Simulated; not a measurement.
# Pr2Cs2Ag2S6, r2SCAN: a self-consistent calculation at fixed positions

Program: an electronic-structure code (development build), plane waves with its own PAW datasets. The cell is a known structure type with other elements put in, then strained and with its atoms displaced. It was generated, and needn't be a real material.

## Input

Lengths are in Å, energies in eV and positions fractional. Keys for the starting density, mixing and convergence are left out.

```yaml
crystal:
  lattice:
    - [4.227079, 0.160553, -0.037724]
    - [1.823312, -7.42226, 0.05488]
    - [0.098284, 0.106283, -11.041907]
  atoms:
    - { symbol: Pr, position: [0.983076, 0.9975, 0.994228] }
    - { symbol: Pr, position: [0.012098, 0.99423, 0.497358] }
    - { symbol: Cs, position: [0.740423, 0.532153, 0.74721] }
    - { symbol: Cs, position: [0.26493, 0.490326, 0.257374] }
    - { symbol: Ag, position: [0.450263, 0.084141, 0.750421] }
    - { symbol: Ag, position: [0.543122, 0.907767, 0.249392] }
    - { symbol: S, position: [0.068412, 0.874664, 0.749852] }
    - { symbol: S, position: [0.954063, 0.12355, 0.252263] }
    - { symbol: S, position: [0.357664, 0.243729, 0.948586] }
    - { symbol: S, position: [0.622233, 0.753358, 0.447707] }
    - { symbol: S, position: [0.618231, 0.748267, 0.052594] }
    - { symbol: S, position: [0.357397, 0.242313, 0.554254] }
kpoints:
  mp_grid: { grid: [4, 3, 2], shift: [0.5, 0.5, 0.0] }
magnetization:
  spin_polarized: false
scf:
  occupations: { method: fermi_dirac }
  lower_state_search: standard
hamiltonian:
  pseudopotentials: { kind: paw }
  xc: r2scan
basis:
  ecutwfc: 500
```

## Result

- Free energy: -45927.0154 eV per cell, -3827.2513 eV per atom (its zero depends on the PAW datasets)
- Energy extrapolated to zero smearing: -45926.8056 eV per cell
- Valence electrons: 118
- k-points at the start of the run: 12
- Spin: not polarised

Electrons near each atom are the smooth valence density's integral over a sphere (radii in Å: Pr 1.40, Cs 1.40, Ag 1.40, S 1.32). The spheres may overlap, only waves up to 11 Å⁻¹ are summed, and the values aren't ionic charges.

| Atom | Electrons |
|---|---|
| Pr 1 | 10.27 |
| Pr 2 | 10.29 |
| Cs 3 | 6.70 |
| Cs 4 | 6.69 |
| Ag 5 | 18.12 |
| Ag 6 | 18.10 |
| S 7 | 5.34 |
| S 8 | 5.28 |
| S 9 | 5.29 |
| S 10 | 5.32 |
| S 11 | 5.30 |
| S 12 | 5.30 |

Long-wave Fourier components of the smooth valence density, as its integral over the cell times exp(-iG·r), in electrons:

| h k l | d, Å | Re | Im |
|---|---|---|---|
| 0 0 1 | 11.039 | -0.46 | 0.26 |
| 0 1 0 | 7.485 | 45.5 | 2.39 |
| 0 1 -1 | 6.249 | -15.4 | -1.03 |
| 0 1 1 | 6.143 | 15.9 | 0.68 |
| 0 0 2 | 5.520 | -20.8 | 1.33 |
| 0 1 -2 | 4.482 | -5.21 | -1.69 |
| 0 1 2 | 4.404 | -5.08 | -0.26 |
| 1 0 0 | 4.143 | -17.4 | -1.65 |
| 1 1 0 | 3.981 | -18.7 | -2.19 |
| 1 0 1 | 3.906 | 5.41 | 1.95 |
| 1 0 -1 | 3.851 | -5.85 | 0.86 |
| 1 1 1 | 3.758 | -5.00 | -0.06 |
| 0 2 0 | 3.743 | 21.0 | -0.31 |
| 1 1 -1 | 3.732 | 4.92 | 2.02 |

This state isn't known to be the ground state.
